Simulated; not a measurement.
# SnLuAuEuSi2Al2, PBE: a self-consistent calculation at fixed positions

Program: an electronic-structure code (development build), plane waves with its own PAW datasets. The cell is a stack of two films. It was generated, and needn't be a real material.

## Input

Lengths are in Å, energies in eV and positions fractional. Keys for the starting density, mixing and convergence are left out.

```yaml
crystal:
  lattice:
    - [7.639887, -0.061095, -0.120064]
    - [-0.634741, -4.332288, -0.049739]
    - [-0.094923, 0.084499, 6.166904]
  atoms:
    - { symbol: Sn, position: [0.842033, 0.81429, 0.099666] }
    - { symbol: Lu, position: [0.568197, 0.178565, 0.261574] }
    - { symbol: Au, position: [0.199039, 0.995557, 0.175093] }
    - { symbol: Eu, position: [0.392255, 0.643414, 0.720977] }
    - { symbol: Si, position: [0.651867, 0.132853, 0.909626] }
    - { symbol: Si, position: [0.140987, 0.112558, 0.546335] }
    - { symbol: Al, position: [0.040375, 0.145946, 0.889271] }
    - { symbol: Al, position: [0.789502, 0.14392, 0.522588] }
kpoints:
  mp_grid: { grid: [3, 4, 3], shift: [0.0, 0.5, 0.5] }
magnetization:
  spin_polarized: true
scf:
  occupations: { method: methfessel_paxton, width: 0.1166 }
hamiltonian:
  pseudopotentials: { kind: paw }
  xc: pbe
basis:
  ecutwfc: 420
```

## Result

- Free energy: -45014.5757 eV per cell, -5626.8220 eV per atom (its zero depends on the PAW datasets)
- Energy extrapolated to zero smearing: -45014.5760 eV per cell
- Valence electrons: 89
- k-points at the start of the run: 18
- Spin: collinear
- Total spin moment of the cell: about 7.4 μB

Electrons near each atom are the smooth valence density's integral over a sphere (radii in Å: Sn 1.40, Lu 1.40, Au 1.40, Eu 1.40, Si 1.40, Al 1.40). The spheres may overlap, only waves up to 11 Å⁻¹ are summed, and the values aren't ionic charges. The spin moments are the program's own, from other spheres that don't overlap.

| Atom | Electrons | Spin moment, μB |
|---|---|---|
| Sn 1 | 12.47 | 0.00 |
| Lu 2 | 23.28 | 0.04 |
| Au 3 | 18.03 | 0.00 |
| Eu 4 | 14.77 | 6.72 |
| Si 5 | 3.61 | 0.00 |
| Si 6 | 3.38 | 0.01 |
| Al 7 | 2.55 | 0.00 |
| Al 8 | 2.18 | 0.01 |

Long-wave Fourier components of the smooth valence density, as its integral over the cell times exp(-iG·r), in electrons:

| h k l | d, Å | Re | Im |
|---|---|---|---|
| 1 0 0 | 7.565 | -17.5 | -4.10 |
| 0 0 1 | 6.163 | 12.3 | -26.1 |
| 1 0 -1 | 4.861 | -0.34 | 1.46 |
| 1 0 1 | 4.699 | 16.8 | 5.16 |
| 0 1 0 | 4.336 | 25.1 | -3.82 |
| 1 -1 0 | 4.007 | -1.29 | -14.6 |
| 2 0 0 | 3.782 | -1.07 | -6.45 |
| 0 1 -1 | 3.593 | 28.2 | 34.5 |
| 1 1 0 | 3.557 | 11.1 | 11.2 |
| 0 1 1 | 3.502 | -9.20 | -20.5 |
| 1 -1 1 | 3.370 | -26.0 | -2.20 |
| 1 -1 -1 | 3.349 | 42.4 | -13.4 |
| 2 0 -1 | 3.275 | 16.7 | 0.19 |
| 2 0 1 | 3.175 | -31.5 | 3.36 |

This state isn't known to be the ground state.
